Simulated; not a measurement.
# Cs2TeBr6, PBE: a self-consistent calculation at fixed positions

Program: an electronic-structure code (development build), plane waves with its own PAW datasets. The cell is a known structure type with other elements put in, at an estimated volume, with no exact symmetry. It was generated, and needn't be a real material.

## Input

Lengths are in Å, energies in eV and positions fractional. Keys for the starting density, mixing and convergence are left out.

```yaml
crystal:
  lattice:
    - [-0.00679347, 5.5037694, 5.50413805]
    - [5.44910322, 0.01899318, 5.4783514]
    - [5.42743403, 5.45631255, 0.04066237]
  atoms:
    - { symbol: Cs, position: [0.243261, 0.26131, 0.248658] }
    - { symbol: Cs, position: [0.748486, 0.748293, 0.751185] }
    - { symbol: Te, position: [0.99363, 0.002926, 0.002977] }
    - { symbol: Br, position: [0.756772, 0.247991, 0.235405] }
    - { symbol: Br, position: [0.240094, 0.763392, 0.237892] }
    - { symbol: Br, position: [0.245351, 0.760089, 0.761815] }
    - { symbol: Br, position: [0.771946, 0.23375, 0.760296] }
    - { symbol: Br, position: [0.250322, 0.238337, 0.754471] }
    - { symbol: Br, position: [0.76175, 0.755034, 0.241527] }
kpoints:
  mp_grid: { grid: [3, 3, 3], shift: [0.5, 0.5, 0.0] }
magnetization:
  spin_polarized: false
scf:
  occupations: { method: fermi_dirac, width: 0.0104 }
hamiltonian:
  pseudopotentials: { kind: paw }
  xc: pbe
basis:
  ecutwfc: 420
```

## Result

- Free energy: -35030.0518 eV per cell, -3892.2280 eV per atom (its zero depends on the PAW datasets)
- Energy extrapolated to zero smearing: -35030.0518 eV per cell
- Valence electrons: 76
- k-points at the start of the run: 14
- Spin: not polarised

Electrons near each atom are the smooth valence density's integral over a sphere (radii in Å: Cs 1.40, Te 1.40, Br 1.40). The spheres may overlap, only waves up to 11 Å⁻¹ are summed, and the values aren't ionic charges.

| Atom | Electrons |
|---|---|
| Cs 1 | 6.68 |
| Cs 2 | 6.68 |
| Te 3 | 13.99 |
| Br 4 | 6.10 |
| Br 5 | 6.09 |
| Br 6 | 6.09 |
| Br 7 | 6.12 |
| Br 8 | 6.07 |
| Br 9 | 6.09 |

Long-wave Fourier components of the smooth valence density, as the integral over the cell of the density times exp(-iG·r), in electrons:

| h k l | d, Å | Re | Im |
|---|---|---|---|
| 1 0 0 | 6.336 | 15.9 | 0.40 |
| 1 1 1 | 6.326 | 16.3 | -0.05 |
| 0 1 0 | 6.297 | 15.2 | -0.19 |
| 0 0 1 | 6.264 | 16.0 | -0.22 |
| 1 1 0 | 5.471 | 11.5 | -0.14 |
| 1 0 1 | 5.470 | 11.6 | 0.04 |
| 0 1 1 | 5.442 | 11.5 | 0.58 |
| 2 1 1 | 3.892 | 11.8 | 1.29 |
| 1 -1 0 | 3.868 | 11.8 | 0.89 |
| 1 2 1 | 3.863 | 11.7 | -0.33 |
| 1 0 -1 | 3.853 | 11.7 | 1.07 |
| 1 1 2 | 3.848 | 11.8 | 0.12 |
| 0 1 -1 | 3.845 | 11.7 | -0.64 |
| 2 0 1 | 3.312 | 7.96 | 0.71 |

This state isn't known to be the ground state.
